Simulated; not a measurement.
# Ge2Cl6Rb2Se, a composed functional: a self-consistent calculation at fixed positions

Program: an electronic-structure code (development build), plane waves with its own PAW datasets. The cell is a crystal's, with a point defect. It was generated, and needn't be a real material.

## Input

Lengths are in Å, energies in eV and positions fractional. Keys for the starting density, mixing and convergence are left out.

```yaml
crystal:
  lattice:
    - [8.061237, 0.017954, 0.064925]
    - [0.0156, 7.077352, -0.169624]
    - [-1.601473, -0.139683, 5.753455]
  atoms:
    - { symbol: Ge, position: [0.090109, 0.247177, 0.028545] }
    - { symbol: Ge, position: [0.864078, 0.736934, 0.898832] }
    - { symbol: Cl, position: [0.124721, 0.25493, 0.652749] }
    - { symbol: Cl, position: [0.869787, 0.76561, 0.310032] }
    - { symbol: Cl, position: [0.335607, 0.004828, 0.159634] }
    - { symbol: Cl, position: [0.668612, 0.520927, 0.855315] }
    - { symbol: Cl, position: [0.70084, 0.003108, 0.815371] }
    - { symbol: Cl, position: [0.352962, 0.485592, 0.1865] }
    - { symbol: Rb, position: [0.686043, 0.239756, 0.282373] }
    - { symbol: Rb, position: [0.313885, 0.773709, 0.708371] }
    - { symbol: Se, position: [0.645521, 0.703791, 0.524202] }
kpoints:
  mp_grid: { grid: [3, 3, 3], shift: [0.5, 0.0, 0.5] }
magnetization:
  spin_polarized: false
scf:
  occupations: { method: fermi_dirac }
  lower_state_search: "off"
hamiltonian:
  pseudopotentials: { kind: paw }
  xc: { exchange: r2scan, correlation: pbe }
basis:
  ecutwfc: 500
```

## Result

- Free energy: -27149.0595 eV per cell, -2468.0963 eV per atom (its zero depends on the PAW datasets)
- Energy extrapolated to zero smearing: -27149.0547 eV per cell
- Valence electrons: 104
- k-points at the start of the run: 14
- Spin: not polarised

Electrons near each atom are the smooth valence density's integral over a sphere (radii in Å: Ge 1.40, Cl 1.28, Rb 1.40, Se 1.40). The spheres may overlap, only waves up to 11 Å⁻¹ are summed, and the values aren't ionic charges.

| Atom | Electrons |
|---|---|
| Ge 1 | 12.41 |
| Ge 2 | 13.06 |
| Cl 3 | 6.23 |
| Cl 4 | 6.25 |
| Cl 5 | 6.22 |
| Cl 6 | 6.37 |
| Cl 7 | 6.34 |
| Cl 8 | 6.20 |
| Rb 9 | 7.47 |
| Rb 10 | 7.48 |
| Se 11 | 15.06 |

Long-wave Fourier components of the smooth valence density, as its integral over the cell times exp(-iG·r), in electrons:

| h k l | d, Å | Re | Im |
|---|---|---|---|
| 1 0 0 | 7.783 | 0.89 | 15.7 |
| 0 1 0 | 7.071 | -2.92 | 14.0 |
| 0 0 1 | 5.761 | 10.5 | 5.96 |
| 1 0 -1 | 5.344 | 23.2 | -11.4 |
| 1 -1 0 | 5.256 | 26.0 | 6.49 |
| 1 1 0 | 5.212 | -19.7 | -14.0 |
| 0 1 -1 | 4.574 | 17.1 | -13.7 |
| 0 1 1 | 4.366 | -11.7 | -13.6 |
| 1 1 -1 | 4.344 | -11.8 | 11.9 |
| 1 -1 -1 | 4.187 | 5.44 | -8.43 |
| 1 0 1 | 4.143 | 9.93 | -4.59 |
| 2 0 0 | 3.892 | -17.7 | -8.88 |
| 2 0 -1 | 3.703 | -3.41 | 16.0 |
| 1 -1 1 | 3.637 | -3.43 | 0.20 |

This state isn't known to be the ground state.
